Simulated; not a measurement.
# ZnSbLi2, r2SCAN: a self-consistent calculation at fixed positions

Program: an electronic-structure code (development build), plane waves with its own PAW datasets. The cell is a known structure type with other elements put in, then strained and with its atoms displaced. It was generated, and needn't be a real material.

## Input

Lengths are in Å, energies in eV and positions fractional. Keys for the starting density, mixing and convergence are left out.

```yaml
crystal:
  lattice:
    - [-0.010343, 3.254186, 3.169094]
    - [3.245555, -0.047157, 3.205908]
    - [3.205372, 3.250818, -0.006974]
  atoms:
    - { symbol: Zn, position: [0.748234, 0.737313, 0.764425] }
    - { symbol: Sb, position: [0.478995, 0.532599, 0.496023] }
    - { symbol: Li, position: [0.984822, 0.028307, 0.010667] }
    - { symbol: Li, position: [0.274006, 0.221926, 0.235949] }
kpoints:
  mp_grid: { grid: [5, 5, 5], shift: [0.0, 0.5, 0.5] }
magnetization:
  spin_polarized: false
scf:
  occupations: { method: fermi_dirac }
  lower_state_search: "off"
hamiltonian:
  pseudopotentials: { kind: paw }
  xc: r2scan
basis:
  ecutwfc: 500
```

## Result

- Free energy: -10235.8418 eV per cell, -2558.9605 eV per atom (its zero depends on the PAW datasets)
- Energy extrapolated to zero smearing: -10235.8025 eV per cell
- Valence electrons: 33
- k-points at the start of the run: 63
- Spin: not polarised

Electrons near each atom are the smooth valence density's integral over a sphere (radii in Å: Zn 1.40, Sb 1.40, Li 1.40). The spheres may overlap, only waves up to 11 Å⁻¹ are summed, and the values aren't ionic charges.

| Atom | Electrons |
|---|---|
| Zn 1 | 11.26 |
| Sb 2 | 13.24 |
| Li 3 | 2.65 |
| Li 4 | 2.81 |

Long-wave Fourier components of the smooth valence density, as its integral over the cell times exp(-iG·r), in electrons:

| h k l | d, Å | Re | Im |
|---|---|---|---|
| 0 1 0 | 3.780 | -8.65 | 9.14 |
| 1 0 0 | 3.722 | -8.73 | 6.17 |
| 0 0 1 | 3.718 | -7.36 | 6.90 |
| 1 1 1 | 3.708 | -8.63 | -7.14 |
| 1 0 1 | 3.276 | 0.56 | 2.38 |
| 0 1 1 | 3.230 | 0.54 | -2.59 |
| 1 1 0 | 3.191 | 0.61 | -1.68 |
| 1 -1 0 | 2.318 | 16.7 | 1.69 |
| 0 1 -1 | 2.301 | 16.8 | -0.39 |
| 1 1 2 | 2.282 | 16.9 | -0.81 |
| 1 2 1 | 2.280 | 16.5 | -1.16 |
| 2 1 1 | 2.270 | 16.9 | 0.50 |
| 1 0 -1 | 2.260 | 16.7 | 1.30 |
| 1 -1 1 | 1.986 | -3.29 | 3.09 |

This state isn't known to be the ground state.
